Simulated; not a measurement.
# ThTi2O6, PBE: a self-consistent calculation at fixed positions

Program: an electronic-structure code (development build), plane waves with its own PAW datasets. The cell is strained, with displaced atoms. It was generated, and needn't be a real material.

## Input

Lengths are in Å, energies in eV and positions fractional. Keys for the starting density, mixing and convergence are left out.

```yaml
crystal:
  lattice:
    - [-0.064787, 3.983319, 0.065217]
    - [5.076968, -2.074821, -0.024312]
    - [-1.602845, 1.91228, -6.337111]
  atoms:
    - { symbol: Th, position: [0.004803, 0.992199, 0.990175] }
    - { symbol: Ti, position: [0.827891, 0.243162, 0.602099] }
    - { symbol: Ti, position: [0.185527, 0.757206, 0.391721] }
    - { symbol: O, position: [0.969397, 0.647027, 0.693898] }
    - { symbol: O, position: [0.048404, 0.35575, 0.315929] }
    - { symbol: O, position: [0.662315, 0.204526, 0.890679] }
    - { symbol: O, position: [0.340719, 0.800448, 0.112116] }
    - { symbol: O, position: [0.302696, 0.167401, 0.588534] }
    - { symbol: O, position: [0.715692, 0.845374, 0.412984] }
kpoints:
  mp_grid: { grid: [5, 4, 3], shift: [0.0, 0.5, 0.0] }
magnetization:
  spin_polarized: false
scf:
  occupations: { method: fermi_dirac }
  lower_state_search: "off"
hamiltonian:
  pseudopotentials: { kind: paw }
  xc: pbe
basis:
  ecutwfc: 420
```

## Result

- Free energy: -21652.1251 eV per cell, -2405.7917 eV per atom (its zero depends on the PAW datasets)
- Energy extrapolated to zero smearing: -21652.1251 eV per cell
- Valence electrons: 72
- k-points at the start of the run: 30
- Spin: not polarised

Electrons near each atom are the smooth valence density's integral over a sphere (radii in Å: Th 1.40, Ti 1.40, O 0.95). The spheres may overlap, only waves up to 11 Å⁻¹ are summed, and the values aren't ionic charges.

| Atom | Electrons |
|---|---|
| Th 1 | 8.51 |
| Ti 2 | 11.46 |
| Ti 3 | 11.43 |
| O 4 | 5.70 |
| O 5 | 5.67 |
| O 6 | 5.69 |
| O 7 | 5.70 |
| O 8 | 5.68 |
| O 9 | 5.68 |

Long-wave Fourier components of the smooth valence density, as its integral over the cell times exp(-iG·r), in electrons:

| h k l | d, Å | Re | Im |
|---|---|---|---|
| 0 0 1 | 6.364 | -12.6 | 0.34 |
| 0 1 0 | 4.893 | 10.5 | 0.12 |
| 0 1 -1 | 4.431 | -8.25 | 0.74 |
| 1 -1 1 | 3.648 | 14.2 | -0.97 |
| 1 0 0 | 3.613 | 13.8 | -0.79 |
| 1 -1 0 | 3.529 | -15.8 | 0.17 |
| 0 1 1 | 3.493 | 17.3 | 0.72 |
| 1 0 1 | 3.391 | -17.0 | 0.70 |
| 0 0 2 | 3.182 | 7.01 | 1.04 |
| 0 1 -2 | 3.022 | 17.9 | -1.22 |
| 1 0 -1 | 2.941 | 4.29 | -0.38 |
| 1 -1 2 | 2.895 | 1.40 | 0.58 |
| 1 -1 -1 | 2.724 | -5.66 | -1.16 |
| 1 0 2 | 2.611 | -4.51 | 1.49 |

This state isn't known to be the ground state.
